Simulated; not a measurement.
# Ge2Li2Al2, r2SCAN: a self-consistent calculation at fixed positions

Program: an electronic-structure code (development build), plane waves with its own PAW datasets. The cell is strained, with displaced atoms. It was generated, and needn't be a real material.

## Input

Lengths are in Å, energies in eV and positions fractional. Keys for the starting density, mixing and convergence are left out.

```yaml
crystal:
  lattice:
    - [-2.976775, 0.002196, 2.929772]
    - [2.997627, 0.018594, 2.950623]
    - [0.016398, 5.874381, 0.02079]
  atoms:
    - { symbol: Ge, position: [0.013431, 0.072539, 0.494636] }
    - { symbol: Ge, position: [0.570975, 0.510894, 0.069486] }
    - { symbol: Li, position: [0.087753, 0.527627, 0.704698] }
    - { symbol: Li, position: [0.544299, 0.986391, 0.278327] }
    - { symbol: Al, position: [0.002888, 0.551461, 0.309271] }
    - { symbol: Al, position: [0.475434, 0.968273, 0.756533] }
kpoints:
  mp_grid: { grid: [4, 4, 3], shift: [0.0, 0.5, 0.0] }
magnetization:
  spin_polarized: false
scf:
  occupations: { method: fermi_dirac, width: 0.0211 }
  lower_state_search: "off"
hamiltonian:
  pseudopotentials: { kind: paw }
  xc: r2scan
basis:
  ecutwfc: 500
```

## Result

- Free energy: -10096.7679 eV per cell, -1682.7947 eV per atom (its zero depends on the PAW datasets)
- Energy extrapolated to zero smearing: -10096.7679 eV per cell
- Valence electrons: 40
- k-points at the start of the run: 24
- Spin: not polarised

Electrons near each atom are the smooth valence density's integral over a sphere (radii in Å: Ge 1.40, Li 1.40, Al 1.40). The spheres may overlap, only waves up to 11 Å⁻¹ are summed, and the values aren't ionic charges.

| Atom | Electrons |
|---|---|
| Ge 1 | 13.43 |
| Ge 2 | 13.16 |
| Li 3 | 3.03 |
| Li 4 | 3.14 |
| Al 5 | 2.40 |
| Al 6 | 1.95 |

Long-wave Fourier components of the smooth valence density, as the integral over the cell of the density times exp(-iG·r), in electrons:

| h k l | d, Å | Re | Im |
|---|---|---|---|
| 0 0 1 | 5.874 | -2.89 | -5.71 |
| 0 1 0 | 4.205 | -1.06 | -3.04 |
| 1 0 0 | 4.176 | 0.84 | 3.21 |
| 0 1 1 | 3.434 | -18.3 | 6.80 |
| 1 0 1 | 3.405 | -15.9 | 10.8 |
| 0 1 -1 | 3.405 | -18.4 | 3.34 |
| 1 0 -1 | 3.402 | -22.9 | -0.52 |
| 1 -1 0 | 2.987 | 13.8 | 1.22 |
| 1 1 0 | 2.940 | 12.7 | -8.15 |
| 0 0 2 | 2.937 | 11.8 | -6.78 |
| 1 -1 -1 | 2.669 | 1.39 | -2.77 |
| 1 -1 1 | 2.657 | -1.39 | -10.3 |
| 1 1 1 | 2.637 | -2.54 | -2.86 |
| 1 1 -1 | 2.622 | 2.75 | 3.28 |

This state isn't known to be the ground state.
